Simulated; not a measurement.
# Pt2Si2Tm, r2SCAN: a self-consistent calculation at fixed positions

Program: an electronic-structure code (development build), plane waves with its own PAW datasets. The cell is a slab in vacuum. It was generated, and needn't be a real material.

## Input

Lengths are in Å, energies in eV and positions fractional. Keys for the starting density, mixing and convergence are left out.

```yaml
crystal:
  lattice:
    - [4.279757, 0.0, 0.0]
    - [2.225802, -5.332622, 0.0]
    - [0.0, 0.0, 16.341778]
  atoms:
    - { symbol: Pt, position: [0.180427, 0.680861, 0.149931] }
    - { symbol: Pt, position: [0.726775, 0.536711, 0.033988] }
    - { symbol: Si, position: [0.329076, 0.339045, 0.06002] }
    - { symbol: Si, position: [0.567917, 0.891992, 0.121388] }
    - { symbol: Tm, position: [0.854293, 0.269604, 0.205045] }
kpoints:
  mp_grid: { grid: [5, 4, 1], shift: [0.0, 0.5, 0.0] }
magnetization:
  spin_polarized: false
scf:
  occupations: { method: fermi_dirac }
  lower_state_search: standard
hamiltonian:
  pseudopotentials: { kind: paw }
  xc: r2scan
basis:
  ecutwfc: 500
```

## Result

- Free energy: -39274.4300 eV per cell, -7854.8860 eV per atom (its zero depends on the PAW datasets)
- Energy extrapolated to zero smearing: -39274.2391 eV per cell
- Valence electrons: 67
- k-points at the start of the run: 10
- Spin: not polarised

Electrons near each atom are the smooth valence density's integral over a sphere (radii in Å: Pt 1.40, Si 1.40, Tm 1.40). The spheres may overlap, only waves up to 11 Å⁻¹ are summed, and the values aren't ionic charges.

| Atom | Electrons |
|---|---|
| Pt 1 | 17.13 |
| Pt 2 | 17.06 |
| Si 3 | 3.54 |
| Si 4 | 3.47 |
| Tm 5 | 20.75 |

Long-wave Fourier components of the smooth valence density, as its integral over the cell times exp(-iG·r), in electrons:

| h k l | d, Å | Re | Im |
|---|---|---|---|
| 0 0 1 | 16.342 | 40.4 | -43.7 |
| 0 0 2 | 8.171 | -5.45 | -40.2 |
| 0 0 3 | 5.447 | -18.1 | -5.15 |
| 0 1 0 | 5.333 | -23.0 | -2.75 |
| 0 1 1 | 5.069 | -24.8 | 14.6 |
| 0 1 -1 | 5.069 | -12.0 | -4.68 |
| 0 1 2 | 4.466 | -5.91 | 25.0 |
| 0 1 -2 | 4.466 | -13.1 | 1.44 |
| 0 0 4 | 4.085 | 3.79 | 12.3 |
| 1 1 0 | 3.994 | 17.6 | -14.4 |
| 1 0 0 | 3.950 | 12.1 | 14.3 |
| 1 1 1 | 3.880 | -0.85 | -26.5 |
| 1 1 -1 | 3.880 | 11.7 | 8.02 |
| 1 0 1 | 3.839 | 9.05 | -4.33 |

This state isn't known to be the ground state.
